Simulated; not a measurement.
# Cs2Y2Zn2Te6, r2SCAN: a self-consistent calculation at fixed positions

Program: an electronic-structure code (development build), plane waves with its own PAW datasets. The cell is a slab in vacuum. It was generated, and needn't be a real material.

## Input

Lengths are in Å, energies in eV and positions fractional. Keys for the starting density, mixing and convergence are left out.

```yaml
crystal:
  lattice:
    - [4.435919, 0.0, 0.0]
    - [2.201211, 8.456034, 0.0]
    - [0.0, 0.0, 26.67692422]
  atoms:
    - { symbol: Cs, position: [0.736055, 0.468264, 0.34402538] }
    - { symbol: Cs, position: [0.272686, 0.485399, 0.54204706] }
    - { symbol: "Y", position: [0.98459, 0.00103, 0.42626757] }
    - { symbol: "Y", position: [0.009227, 0.992792, 0.6560361] }
    - { symbol: Zn, position: [0.465767, 0.065807, 0.31862744] }
    - { symbol: Zn, position: [0.52749, 0.898874, 0.53477445] }
    - { symbol: Te, position: [0.345215, 0.257618, 0.40960783] }
    - { symbol: Te, position: [0.634228, 0.751641, 0.62978961] }
    - { symbol: Te, position: [0.639939, 0.760576, 0.46558986] }
    - { symbol: Te, position: [0.378201, 0.245498, 0.68137256] }
    - { symbol: Te, position: [0.057996, 0.913482, 0.3348834] }
    - { symbol: Te, position: [0.942371, 0.138776, 0.55000654] }
kpoints:
  mp_grid: { grid: [4, 2, 1], shift: [0.5, 0.5, 0.0] }
magnetization:
  spin_polarized: false
scf:
  occupations: { method: fermi_dirac }
  lower_state_search: "off"
hamiltonian:
  pseudopotentials: { kind: paw }
  xc: r2scan
efield:
  axis: 3
  dipole_correction: true
basis:
  ecutwfc: 500
```

## Result

- Free energy: -67721.3806 eV per cell, -5643.4484 eV per atom (its zero depends on the PAW datasets)
- Energy extrapolated to zero smearing: -67721.2596 eV per cell
- Valence electrons: 160
- k-points at the start of the run: 4
- Spin: not polarised

Electrons near each atom are the smooth valence density's integral over a sphere (radii in Å: Cs 1.40, Y 1.40, Zn 1.40, Te 1.40). The spheres may overlap, only waves up to 11 Å⁻¹ are summed, and the values aren't ionic charges.

| Atom | Electrons |
|---|---|
| Cs 1 | 6.70 |
| Cs 2 | 6.69 |
| Y 3 | 8.90 |
| Y 4 | 8.67 |
| Zn 5 | 11.11 |
| Zn 6 | 11.37 |
| Te 7 | 14.22 |
| Te 8 | 14.15 |
| Te 9 | 14.39 |
| Te 10 | 14.06 |
| Te 11 | 14.36 |
| Te 12 | 14.13 |

Long-wave Fourier components of the smooth valence density, as its integral over the cell times exp(-iG·r), in electrons:

| h k l | d, Å | Re | Im |
|---|---|---|---|
| 0 0 1 | 26.677 | -115 | -3.77 |
| 0 0 2 | 13.338 | 24.1 | 3.90 |
| 0 0 3 | 8.892 | 34.0 | -0.41 |
| 0 1 0 | 8.456 | 46.9 | -3.54 |
| 0 1 1 | 8.061 | -30.8 | -9.43 |
| 0 1 -1 | 8.061 | -32.9 | 4.83 |
| 0 1 2 | 7.142 | 6.98 | 16.3 |
| 0 1 -2 | 7.142 | -3.14 | 7.06 |
| 0 0 4 | 6.669 | -24.7 | -3.19 |
| 0 1 3 | 6.128 | 1.98 | -6.97 |
| 0 1 -3 | 6.128 | 26.2 | -16.9 |
| 0 0 5 | 5.335 | -14.8 | 4.11 |
| 0 1 4 | 5.237 | 1.31 | -6.15 |
| 0 1 -4 | 5.237 | -12.3 | 14.4 |

This state isn't known to be the ground state.
